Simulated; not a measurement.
# Sm2V2O8, r2SCAN: a self-consistent calculation at fixed positions

Program: an electronic-structure code (development build), plane waves with its own PAW datasets. The cell matches entry 1527826 of the Crystallography Open Database, at 0.972 times its volume per atom.

## Input

Lengths are in Å, energies in eV and positions fractional. Keys for the starting density, mixing and convergence are left out.

```yaml
crystal:
  lattice:
    - [-3.585928, 3.585928, 3.15007]
    - [3.585928, -3.585928, 3.15007]
    - [3.585928, 3.585928, -3.15007]
  atoms:
    - { symbol: Sm, position: [0.0, 0.0, 0.0] }
    - { symbol: Sm, position: [0.75, 0.25, 0.5] }
    - { symbol: V, position: [0.5, 0.5, 0.0] }
    - { symbol: V, position: [0.25, 0.75, 0.5] }
    - { symbol: O, position: [0.54, 0.35, 0.19] }
    - { symbol: O, position: [0.1, 0.41, 0.31] }
    - { symbol: O, position: [0.16, 0.35, 0.81] }
    - { symbol: O, position: [0.1, 0.79, 0.69] }
    - { symbol: O, position: [0.21, 0.9, 0.31] }
    - { symbol: O, position: [0.65, 0.46, 0.81] }
    - { symbol: O, position: [0.59, 0.9, 0.69] }
    - { symbol: O, position: [0.65, 0.84, 0.19] }
kpoints:
  mp_grid: { grid: [4, 4, 4], shift: [0.0, 0.0, 0.0] }
magnetization:
  spin_polarized: false
scf:
  occupations: { method: fermi_dirac }
  lower_state_search: standard
hamiltonian:
  pseudopotentials: { kind: paw }
  xc: r2scan
basis:
  ecutwfc: 500
```

## Result

- Free energy: -26905.0847 eV per cell, -2242.0904 eV per atom (its zero depends on the PAW datasets)
- Energy extrapolated to zero smearing: -26904.8289 eV per cell
- Valence electrons: 106
- k-points at the start of the run: 36 (the crystal's symmetry wasn't imposed)
- Spin: not polarised

Electrons near each atom are the smooth valence density's integral over a sphere (radii in Å: Sm 1.40, V 1.40, O 0.95). The spheres may overlap, only waves up to 11 Å⁻¹ are summed, and the values aren't ionic charges.

| Atom | Electrons |
|---|---|
| Sm 1 | 13.61 |
| Sm 2 | 13.61 |
| V 3 | 15.65 |
| V 4 | 15.65 |
| O 5 | 5.81 |
| O 6 | 5.81 |
| O 7 | 5.81 |
| O 8 | 5.81 |
| O 9 | 5.81 |
| O 10 | 5.81 |
| O 11 | 5.81 |
| O 12 | 5.81 |

Long-wave Fourier components of the smooth valence density, as its integral over the cell times exp(-iG·r), in electrons:

| h k l | d, Å | Re | Im |
|---|---|---|---|
| 0 1 0 | 4.733 | -1.70 | 1.70 |
| 0 1 -1 | 4.733 | -1.70 | -1.70 |
| 1 0 0 | 4.733 | -1.69 | -1.69 |
| 1 0 -1 | 4.733 | -1.70 | 1.70 |
| 1 -1 1 | 3.586 | 43.4 | 0.00 |
| 1 -1 -1 | 3.586 | 43.4 | 0.00 |
| 0 1 1 | 2.858 | -5.59 | -5.59 |
| 0 1 -2 | 2.858 | -5.59 | 5.59 |
| 1 0 1 | 2.858 | -5.59 | 5.59 |
| 1 0 -2 | 2.858 | -5.59 | -5.59 |
| 1 -2 0 | 2.858 | -5.59 | 5.59 |
| 1 -2 1 | 2.858 | -5.59 | -5.59 |
| 2 -1 0 | 2.858 | -5.59 | 5.59 |
| 2 -1 -1 | 2.858 | -5.59 | -5.59 |

This state isn't known to be the ground state.
